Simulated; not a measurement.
# Bi4MnS7, PBE: a self-consistent calculation at fixed positions

Program: an electronic-structure code (development build), plane waves with its own PAW datasets. The cell is strained, with displaced atoms. It was generated, and needn't be a real material.

## Input

Lengths are in Å, energies in eV and positions fractional. Keys for the starting density, mixing and convergence are left out.

```yaml
crystal:
  lattice:
    - [-0.002731, 3.880327, -0.006846]
    - [6.404671, -1.944606, 0.035653]
    - [2.930573, 0.017656, -11.109542]
  atoms:
    - { symbol: Bi, position: [0.111442, 0.277293, 0.064572] }
    - { symbol: Bi, position: [0.121754, 0.749202, 0.949134] }
    - { symbol: Bi, position: [0.326707, 0.652577, 0.348703] }
    - { symbol: Bi, position: [0.575212, 0.320771, 0.68127] }
    - { symbol: Mn, position: [0.078336, 0.009275, 0.487285] }
    - { symbol: S, position: [0.970232, 0.967871, 0.30703] }
    - { symbol: S, position: [0.973537, 0.065003, 0.704558] }
    - { symbol: S, position: [0.267617, 0.46832, 0.873731] }
    - { symbol: S, position: [0.767137, 0.517447, 0.164024] }
    - { symbol: S, position: [0.381068, 0.750986, 0.546127] }
    - { symbol: S, position: [0.690799, 0.337941, 0.448146] }
    - { symbol: S, position: [0.394324, 0.983809, 0.009915] }
kpoints:
  mp_grid: { grid: [5, 3, 2], shift: [0.0, 0.5, 0.0] }
magnetization:
  spin_polarized: false
scf:
  occupations: { method: fermi_dirac }
  lower_state_search: "off"
hamiltonian:
  pseudopotentials: { kind: paw }
  xc: pbe
basis:
  ecutwfc: 420
```

## Result

- Free energy: -59794.0754 eV per cell, -4982.8396 eV per atom (its zero depends on the PAW datasets)
- Energy extrapolated to zero smearing: -59793.9387 eV per cell
- Valence electrons: 117
- k-points at the start of the run: 16
- Spin: not polarised

Electrons near each atom are the smooth valence density's integral over a sphere (radii in Å: Bi 1.40, Mn 1.40, S 1.32). The spheres may overlap, only waves up to 11 Å⁻¹ are summed, and the values aren't ionic charges.

| Atom | Electrons |
|---|---|
| Bi 1 | 12.94 |
| Bi 2 | 13.51 |
| Bi 3 | 12.74 |
| Bi 4 | 12.79 |
| Mn 5 | 14.39 |
| S 6 | 5.39 |
| S 7 | 5.38 |
| S 8 | 5.60 |
| S 9 | 5.24 |
| S 10 | 5.32 |
| S 11 | 5.27 |
| S 12 | 6.15 |

Long-wave Fourier components of the smooth valence density, as its integral over the cell times exp(-iG·r), in electrons:

| h k l | d, Å | Re | Im |
|---|---|---|---|
| 0 0 1 | 11.124 | -4.06 | -2.24 |
| 0 1 0 | 6.200 | 0.76 | -1.77 |
| 0 1 1 | 6.104 | 0.19 | 1.43 |
| 0 0 2 | 5.562 | 21.8 | 3.63 |
| 0 1 -1 | 4.918 | -20.1 | -1.80 |
| 0 1 2 | 4.777 | -11.9 | 5.25 |
| 0 0 3 | 3.708 | 14.6 | -8.32 |
| 1 -1 0 | 3.706 | 4.18 | -5.15 |
| 0 1 -2 | 3.705 | 35.7 | 5.50 |
| 1 0 0 | 3.701 | 11.9 | -22.2 |
| 0 1 3 | 3.604 | -27.2 | 1.07 |
| 1 0 1 | 3.597 | 3.09 | -13.1 |
| 1 -1 -1 | 3.593 | -20.8 | 4.26 |
| 1 -1 1 | 3.443 | 1.65 | 2.31 |

This state isn't known to be the ground state.
